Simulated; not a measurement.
# Si4Rh4, HSE06: a self-consistent calculation at fixed positions

Program: an electronic-structure code (development build), plane waves with its own PAW datasets. The cell is a known structure type with other elements put in, at an estimated volume. It was generated, and needn't be a real material.

## Input

Lengths are in Å, energies in eV and positions fractional. Keys for the starting density, mixing and convergence are left out.

```yaml
crystal:
  lattice:
    - [5.530439, 0.0, 0.0]
    - [0.0, 3.195077, 0.0]
    - [0.0, 0.0, 6.241893]
  atoms:
    - { symbol: Si, position: [0.19, 0.25, 0.57] }
    - { symbol: Si, position: [0.31, 0.75, 0.07] }
    - { symbol: Si, position: [0.69, 0.25, 0.93] }
    - { symbol: Si, position: [0.81, 0.75, 0.43] }
    - { symbol: Rh, position: [0.005, 0.25, 0.2] }
    - { symbol: Rh, position: [0.495, 0.75, 0.7] }
    - { symbol: Rh, position: [0.505, 0.25, 0.3] }
    - { symbol: Rh, position: [0.995, 0.75, 0.8] }
kpoints:
  mp_grid: { grid: [2, 4, 2], shift: [0, 0, 0] }
magnetization:
  spin_polarized: false
scf:
  occupations: { method: methfessel_paxton, width: 0.0138 }
hamiltonian:
  pseudopotentials: { kind: paw }
  xc: hse06
basis:
  ecutwfc: 420
```

## Result

The hybrid ran on the mesh above. Its free energy and density were then corrected to a 3×6×3 mesh, by adding the change that a PBE run showed between the two meshes.

- Free energy: -28171.9304 eV per cell, -3521.4913 eV per atom (its zero depends on the PAW datasets)
- Valence electrons: 84
- k-points at the start of the run: 12
- Spin: not polarised

Electrons near each atom are the smooth valence density's integral over a sphere (radii in Å: Si 1.40, Rh 1.40). The spheres may overlap, only waves up to 11 Å⁻¹ are summed, and the values aren't ionic charges.

| Atom | Electrons |
|---|---|
| Si 1 | 3.81 |
| Si 2 | 3.81 |
| Si 3 | 3.81 |
| Si 4 | 3.81 |
| Rh 5 | 16.71 |
| Rh 6 | 16.71 |
| Rh 7 | 16.71 |
| Rh 8 | 16.71 |

Long-wave Fourier components of the smooth valence density, as its integral over the cell times exp(-iG·r), in electrons:

| h k l | d, Å | Re | Im |
|---|---|---|---|
| 1 0 1 | 4.139 | 13.6 | 0.00 |
| 1 0 -1 | 4.139 | 13.6 | 0.00 |
| 0 0 2 | 3.121 | -33.0 | 0.00 |
| 0 1 1 | 2.844 | -37.4 | 0.00 |
| 0 1 -1 | 2.844 | 37.4 | 0.00 |
| 2 0 0 | 2.765 | 37.5 | 0.00 |
| 1 0 2 | 2.718 | -2.73 | 0.00 |
| 1 0 -2 | 2.718 | 2.73 | 0.00 |
| 1 1 1 | 2.529 | 1.44 | 0.00 |
| 1 1 -1 | 2.529 | 1.44 | 0.00 |
| 1 -1 1 | 2.529 | -1.44 | 0.00 |
| 1 -1 -1 | 2.529 | -1.44 | 0.00 |
| 2 0 1 | 2.528 | -1.53 | 0.00 |
| 2 0 -1 | 2.528 | 1.53 | 0.00 |

This state isn't known to be the ground state.
